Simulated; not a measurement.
# Ni4Cl8, PBE: a self-consistent calculation at fixed positions

Program: an electronic-structure code (development build), plane waves with its own PAW datasets. The cell is a known structure type with other elements put in, at an estimated volume. It was generated, and needn't be a real material. It carries a charge of +1 e.

## Input

Lengths are in Å, energies in eV and positions fractional. Keys for the starting density, mixing and convergence are left out.

```yaml
crystal:
  lattice:
    - [6.48245541, 0.0, 3.40718068]
    - [0.0, 5.83234936, 0.0]
    - [6.48245541, 0.0, -3.40718068]
  atoms:
    - { symbol: Ni, position: [0.0, 0.0, 0.0] }
    - { symbol: Ni, position: [0.5, 0.0, 0.5] }
    - { symbol: Ni, position: [0.0, 0.5, 0.5] }
    - { symbol: Ni, position: [0.5, 0.5, 0.0] }
    - { symbol: Cl, position: [0.1795, 0.27, 0.1795] }
    - { symbol: Cl, position: [0.6795, 0.27, 0.6795] }
    - { symbol: Cl, position: [0.3205, 0.73, 0.3205] }
    - { symbol: Cl, position: [0.8205, 0.73, 0.8205] }
    - { symbol: Cl, position: [0.1795, 0.23, 0.6795] }
    - { symbol: Cl, position: [0.6795, 0.23, 0.1795] }
    - { symbol: Cl, position: [0.3205, 0.77, 0.8205] }
    - { symbol: Cl, position: [0.8205, 0.77, 0.3205] }
kpoints:
  mp_grid: { grid: [3, 3, 3], shift: [0.0, 0.0, 0.0] }
magnetization:
  spin_polarized: false
scf:
  occupations: { method: fermi_dirac }
hamiltonian:
  pseudopotentials: { kind: paw }
  xc: pbe
total_charge: 1
basis:
  ecutwfc: 420
```

## Result

- Free energy: -32004.7988 eV per cell, -2667.0666 eV per atom (its zero depends on the PAW datasets)
- Energy extrapolated to zero smearing: -32004.5992 eV per cell
- Valence electrons: 127
- k-points at the start of the run: 8
- Spin: not polarised

Electrons near each atom are the smooth valence density's integral over a sphere (radii in Å: Ni 1.38, Cl 1.28). The spheres may overlap, only waves up to 11 Å⁻¹ are summed, and the values aren't ionic charges.

| Atom | Electrons |
|---|---|
| Ni 1 | 17.24 |
| Ni 2 | 17.24 |
| Ni 3 | 17.24 |
| Ni 4 | 17.24 |
| Cl 5 | 6.11 |
| Cl 6 | 6.11 |
| Cl 7 | 6.11 |
| Cl 8 | 6.11 |
| Cl 9 | 6.11 |
| Cl 10 | 6.11 |
| Cl 11 | 6.11 |
| Cl 12 | 6.11 |

Long-wave Fourier components of the smooth valence density, as the integral over the cell of the density times exp(-iG·r), in electrons:

| h k l | d, Å | Re | Im |
|---|---|---|---|
| 1 1 1 | 4.336 | 64.4 | 0.00 |
| 1 -1 1 | 4.336 | 64.4 | 0.00 |
| 2 0 2 | 3.241 | 49.9 | 0.00 |
| 0 0 2 | 3.016 | 36.4 | 0.00 |
| 2 0 0 | 3.016 | 36.4 | 0.00 |
| 1 1 -1 | 2.942 | 50.0 | 0.00 |
| 1 -1 -1 | 2.942 | 50.0 | 0.00 |
| 0 2 0 | 2.916 | 27.8 | 0.00 |
| 2 1 2 | 2.833 | 24.3 | 0.00 |
| 2 -1 2 | 2.833 | -24.3 | 0.00 |
| 0 1 2 | 2.679 | -17.7 | 0.00 |
| 0 1 -2 | 2.679 | 17.7 | 0.00 |
| 2 1 0 | 2.679 | -17.7 | 0.00 |
| 2 -1 0 | 2.679 | 17.7 | 0.00 |

This state isn't known to be the ground state. Spin polarisation was switched off, and a magnetic state may lie much lower.
